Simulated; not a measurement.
# Ag6Ga8, PBE: a self-consistent calculation at fixed positions

Program: an electronic-structure code (development build), plane waves with its own PAW datasets. The cell is a slab in vacuum. It was generated, and needn't be a real material.

## Input

Lengths are in Å, energies in eV and positions fractional. Keys for the starting density, mixing and convergence are left out.

```yaml
crystal:
  lattice:
    - [13.743809, 0.0, 0.0]
    - [0.184409, 8.37595, 0.0]
    - [0.0, 0.0, 13.996226]
  atoms:
    - { symbol: Ag, position: [0.023742, 0.934889, 0.25691] }
    - { symbol: Ag, position: [0.277625, 0.60281, 0.117326] }
    - { symbol: Ag, position: [0.407793, 0.27402, 0.189605] }
    - { symbol: Ag, position: [0.900755, 0.277397, 0.189612] }
    - { symbol: Ag, position: [0.279473, 0.929702, 0.257457] }
    - { symbol: Ag, position: [0.033871, 0.59917, 0.118022] }
    - { symbol: Ga, position: [0.160221, 0.220834, 0.128466] }
    - { symbol: Ga, position: [0.652052, 0.151834, 0.183264] }
    - { symbol: Ga, position: [0.475932, 0.907318, 0.085288] }
    - { symbol: Ga, position: [0.969491, 0.968349, 0.020228] }
    - { symbol: Ga, position: [0.654297, 0.389215, 0.184188] }
    - { symbol: Ga, position: [0.150195, 0.312169, 0.25437] }
    - { symbol: Ga, position: [0.852155, 0.893113, 0.084735] }
    - { symbol: Ga, position: [0.355223, 0.987307, 0.015464] }
kpoints:
  mp_grid: { grid: [2, 2, 1], shift: [0.0, 0.0, 0.0] }
magnetization:
  spin_polarized: false
scf:
  occupations: { method: fermi_dirac }
  lower_state_search: "off"
hamiltonian:
  pseudopotentials: { kind: paw }
  xc: pbe
basis:
  ecutwfc: 420
```

## Result

- Free energy: -75785.9178 eV per cell, -5413.2798 eV per atom (its zero depends on the PAW datasets)
- Energy extrapolated to zero smearing: -75785.7371 eV per cell
- Valence electrons: 218
- k-points at the start of the run: 4
- Spin: not polarised

Electrons near each atom are the smooth valence density's integral over a sphere (radii in Å: Ag 1.40, Ga 1.40). The spheres may overlap, only waves up to 11 Å⁻¹ are summed, and the values aren't ionic charges.

| Atom | Electrons |
|---|---|
| Ag 1 | 17.77 |
| Ag 2 | 17.79 |
| Ag 3 | 17.76 |
| Ag 4 | 17.76 |
| Ag 5 | 17.77 |
| Ag 6 | 17.77 |
| Ga 7 | 12.14 |
| Ga 8 | 12.05 |
| Ga 9 | 11.97 |
| Ga 10 | 12.07 |
| Ga 11 | 12.04 |
| Ga 12 | 12.15 |
| Ga 13 | 12.07 |
| Ga 14 | 11.98 |

Long-wave Fourier components of the smooth valence density, as its integral over the cell times exp(-iG·r), in electrons:

| h k l | d, Å | Re | Im |
|---|---|---|---|
| 0 0 1 | 13.996 | 106 | -158 |
| 1 0 0 | 13.741 | 28.9 | -42.1 |
| 1 0 1 | 9.805 | -21.2 | -35.7 |
| 1 0 -1 | 9.805 | 39.2 | 7.43 |
| 0 1 0 | 8.376 | 37.1 | -22.9 |
| 1 1 0 | 7.223 | 13.2 | 8.47 |
| 0 1 1 | 7.187 | -15.2 | -12.8 |
| 0 1 -1 | 7.187 | 48.3 | 17.5 |
| 1 -1 0 | 7.083 | -11.5 | -13.8 |
| 0 0 2 | 6.998 | -50.8 | -111 |
| 2 0 0 | 6.870 | 11.5 | 19.1 |
| 1 1 1 | 6.419 | 1.89 | 0.26 |
| 1 1 -1 | 6.419 | -7.62 | 29.1 |
| 1 -1 1 | 6.320 | -23.9 | 12.0 |

This state isn't known to be the ground state.
